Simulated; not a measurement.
# CuZrF6, PBEsol: a self-consistent calculation at fixed positions

Program: an electronic-structure code (development build), plane waves with its own PAW datasets. The cell is a known structure type with other elements put in, at an estimated volume. It was generated, and needn't be a real material.

## Input

Lengths are in Å, energies in eV and positions fractional. Keys for the starting density, mixing and convergence are left out.

```yaml
crystal:
  lattice:
    - [0.0, 4.04359657, 4.04359657]
    - [4.04359657, 0.0, 4.04359657]
    - [4.04359657, 4.04359657, 0.0]
  atoms:
    - { symbol: Cu, position: [0.0, 0.0, 0.0] }
    - { symbol: Zr, position: [0.5, 0.5, 0.5] }
    - { symbol: F, position: [0.748, 0.252, 0.252] }
    - { symbol: F, position: [0.252, 0.748, 0.252] }
    - { symbol: F, position: [0.252, 0.748, 0.748] }
    - { symbol: F, position: [0.748, 0.252, 0.748] }
    - { symbol: F, position: [0.252, 0.252, 0.748] }
    - { symbol: F, position: [0.748, 0.748, 0.252] }
kpoints:
  mp_grid: { grid: [4, 4, 4], shift: [0.0, 0.0, 0.0] }
magnetization:
  spin_polarized: false
scf:
  occupations: { method: fermi_dirac }
  lower_state_search: "off"
hamiltonian:
  pseudopotentials: { kind: paw }
  xc: pbesol
basis:
  ecutwfc: 420
```

## Result

- Free energy: -15525.9529 eV per cell, -1940.7441 eV per atom (its zero depends on the PAW datasets)
- Energy extrapolated to zero smearing: -15525.8624 eV per cell
- Valence electrons: 73
- k-points at the start of the run: 8
- Spin: not polarised

Electrons near each atom are the smooth valence density's integral over a sphere (radii in Å: Cu 1.40, Zr 1.40, F 0.96). The spheres may overlap, only waves up to 11 Å⁻¹ are summed, and the values aren't ionic charges.

| Atom | Electrons |
|---|---|
| Cu 1 | 18.50 |
| Zr 2 | 10.56 |
| F 3 | 6.73 |
| F 4 | 6.73 |
| F 5 | 6.73 |
| F 6 | 6.73 |
| F 7 | 6.73 |
| F 8 | 6.73 |

Long-wave Fourier components of the smooth valence density, as its integral over the cell times exp(-iG·r), in electrons:

| h k l | d, Å | Re | Im |
|---|---|---|---|
| 0 0 1 | 4.669 | 7.74 | 0.00 |
| 0 1 0 | 4.669 | 7.74 | 0.00 |
| 1 0 0 | 4.669 | 7.74 | 0.00 |
| 1 1 1 | 4.669 | 7.74 | 0.00 |
| 0 1 1 | 4.044 | 35.7 | 0.00 |
| 1 0 1 | 4.044 | 35.7 | 0.00 |
| 1 1 0 | 4.044 | 35.7 | 0.00 |
| 0 1 -1 | 2.859 | 8.89 | 0.00 |
| 1 0 -1 | 2.859 | 8.89 | 0.00 |
| 1 1 2 | 2.859 | 8.89 | 0.00 |
| 1 2 1 | 2.859 | 8.89 | 0.00 |
| 1 -1 0 | 2.859 | 8.89 | 0.00 |
| 2 1 1 | 2.859 | 8.89 | 0.00 |
| 0 1 2 | 2.438 | 8.61 | 0.00 |

This state isn't known to be the ground state.
